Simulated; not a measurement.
# Pd2Sb4, revPBE: a self-consistent calculation at fixed positions

Program: an electronic-structure code (development build), plane waves with its own PAW datasets. The cell is a known structure type with other elements put in, at an estimated volume. It was generated, and needn't be a real material.

## Input

Lengths are in Å, energies in eV and positions fractional. Keys for the starting density, mixing and convergence are left out.

```yaml
crystal:
  lattice:
    - [3.34207053, 2.04875522, 0.0]
    - [6.68414107, -4.09751044, 0.0]
    - [-0.00329139, 0.0, -4.7130211]
  atoms:
    - { symbol: Pd, position: [0.0, 0.0, 0.0], spin: 1, spin_axis: [-0.29471, -0.90192, 0.31572] }
    - { symbol: Pd, position: [0.0, 0.5, 0.0], spin: 1, spin_axis: [0.3926, -0.11254, 0.9128] }
    - { symbol: Sb, position: [0.6879, 0.34395, 0.7111] }
    - { symbol: Sb, position: [0.6879, 0.84395, 0.7111] }
    - { symbol: Sb, position: [0.3121, 0.15605, 0.2889] }
    - { symbol: Sb, position: [0.3121, 0.65605, 0.2889] }
kpoints:
  mp_grid: { grid: [5, 3, 4], shift: [0.0, 0.5, 0.0] }
magnetization:
  noncollinear: true
  spin_orbit: false
scf:
  occupations: { method: fermi_dirac }
hamiltonian:
  pseudopotentials: { kind: paw }
  xc: revpbe
basis:
  ecutwfc: 420
```

## Result

- Free energy: -39919.4595 eV per cell, -6653.2433 eV per atom (its zero depends on the PAW datasets)
- Energy extrapolated to zero smearing: -39919.3978 eV per cell
- Valence electrons: 96
- k-points at the start of the run: 31
- Spin: spinor wavefunctions, with every site's spin moment under 0.01 μB

Electrons near each atom are the smooth valence density's integral over a sphere (radii in Å: Pd 1.40, Sb 1.40). The spheres may overlap, only waves up to 11 Å⁻¹ are summed, and the values aren't ionic charges.

| Atom | Electrons |
|---|---|
| Pd 1 | 17.61 |
| Pd 2 | 17.61 |
| Sb 3 | 13.18 |
| Sb 4 | 13.18 |
| Sb 5 | 13.18 |
| Sb 6 | 13.18 |

Long-wave Fourier components of the smooth valence density, as the integral over the cell of the density times exp(-iG·r), in electrons:

| h k l | d, Å | Re | Im |
|---|---|---|---|
| 0 0 1 | 4.713 | 18.5 | 0.00 |
| 0 2 0 | 3.493 | 10.9 | 0.00 |
| 1 0 0 | 3.493 | 10.9 | 0.00 |
| 1 2 0 | 3.342 | -2.09 | 0.00 |
| 0 2 -1 | 2.807 | 55.1 | 0.00 |
| 1 0 -1 | 2.807 | 55.1 | 0.00 |
| 0 2 1 | 2.806 | -4.85 | 0.00 |
| 1 0 1 | 2.806 | -4.85 | 0.00 |
| 1 2 -1 | 2.727 | 4.88 | 0.00 |
| 1 2 1 | 2.725 | 49.1 | 0.00 |
| 0 0 2 | 2.357 | -6.50 | 0.00 |
| 1 -2 0 | 2.049 | 39.3 | 0.00 |
| 1 4 0 | 1.957 | 35.2 | 0.00 |
| 2 2 0 | 1.957 | 35.2 | 0.00 |

This state isn't known to be the ground state.
